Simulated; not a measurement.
# In2Li2O4, a composed functional: a self-consistent calculation at fixed positions

Program: an electronic-structure code (development build), plane waves with its own PAW datasets. The cell matches entry 1538284 of the Crystallography Open Database, at 1.044 times its volume per atom.

## Input

Lengths are in Å, energies in eV and positions fractional. Keys for the starting density, mixing and convergence are left out.

```yaml
crystal:
  lattice:
    - [0.0, 4.440812, 0.0]
    - [4.440812, 0.0, 0.0]
    - [2.220406, 2.220406, -4.741059]
  atoms:
    - { symbol: In, position: [0.0, 0.0, 0.0] }
    - { symbol: In, position: [0.75, 0.25, 0.5] }
    - { symbol: Li, position: [0.5, 0.5, 0.0] }
    - { symbol: Li, position: [0.25, 0.75, 0.5] }
    - { symbol: O, position: [0.25, 0.25, 0.5] }
    - { symbol: O, position: [0.0, 0.5, 0.0] }
    - { symbol: O, position: [0.5, 0.0, 0.0] }
    - { symbol: O, position: [0.75, 0.75, 0.5] }
kpoints:
  mp_grid: { grid: [3, 3, 2], shift: [0, 0, 0] }
magnetization:
  spin_polarized: false
scf:
  occupations: { method: methfessel_paxton, width: 0.1419 }
hamiltonian:
  pseudopotentials: { kind: paw }
  xc:
    exchange: hjs_pbesol
    correlation: pbesol
    exx: { coeff: 0.216, omega: 0.202 }
total_charge: -1
basis:
  ecutwfc: 420
```

## Result

The hybrid ran on the mesh above. Its free energy and density were then corrected to a 5×5×4 mesh, by adding the change that a PBEsol run showed between the two meshes.

- Free energy: -13741.5473 eV per cell, -1717.6934 eV per atom (its zero depends on the PAW datasets)
- Valence electrons: 57
- k-points at the start of the run: 8
- Spin: not polarised

Electrons near each atom are the smooth valence density's integral over a sphere (radii in Å: In 1.40, Li 1.40, O 0.95). The spheres may overlap, only waves up to 11 Å⁻¹ are summed, and the values aren't ionic charges.

| Atom | Electrons |
|---|---|
| In 1 | 11.61 |
| In 2 | 11.61 |
| Li 3 | 2.97 |
| Li 4 | 2.97 |
| O 5 | 5.68 |
| O 6 | 5.68 |
| O 7 | 5.68 |
| O 8 | 5.68 |

Long-wave Fourier components of the smooth valence density, as its integral over the cell times exp(-iG·r), in electrons:

| h k l | d, Å | Re | Im |
|---|---|---|---|
| 0 1 0 | 4.022 | 7.06 | -7.06 |
| 0 1 1 | 4.022 | 7.06 | 7.06 |
| 1 0 0 | 4.022 | 7.06 | 7.06 |
| 1 0 1 | 4.022 | 7.06 | -7.06 |
| 1 1 0 | 2.618 | 0.36 | 0.00 |
| 1 1 2 | 2.618 | 0.36 | 0.00 |
| 1 -1 1 | 2.618 | 0.36 | 0.00 |
| 1 -1 -1 | 2.618 | 0.36 | 0.00 |
| 0 1 2 | 2.575 | 4.81 | -4.81 |
| 0 1 -1 | 2.575 | 4.81 | 4.81 |
| 1 0 2 | 2.575 | 4.81 | 4.81 |
| 1 0 -1 | 2.575 | 4.81 | -4.81 |
| 0 0 2 | 2.370 | 30.2 | 0.00 |
| 0 2 1 | 2.220 | 28.1 | 0.00 |

This state isn't known to be the ground state.
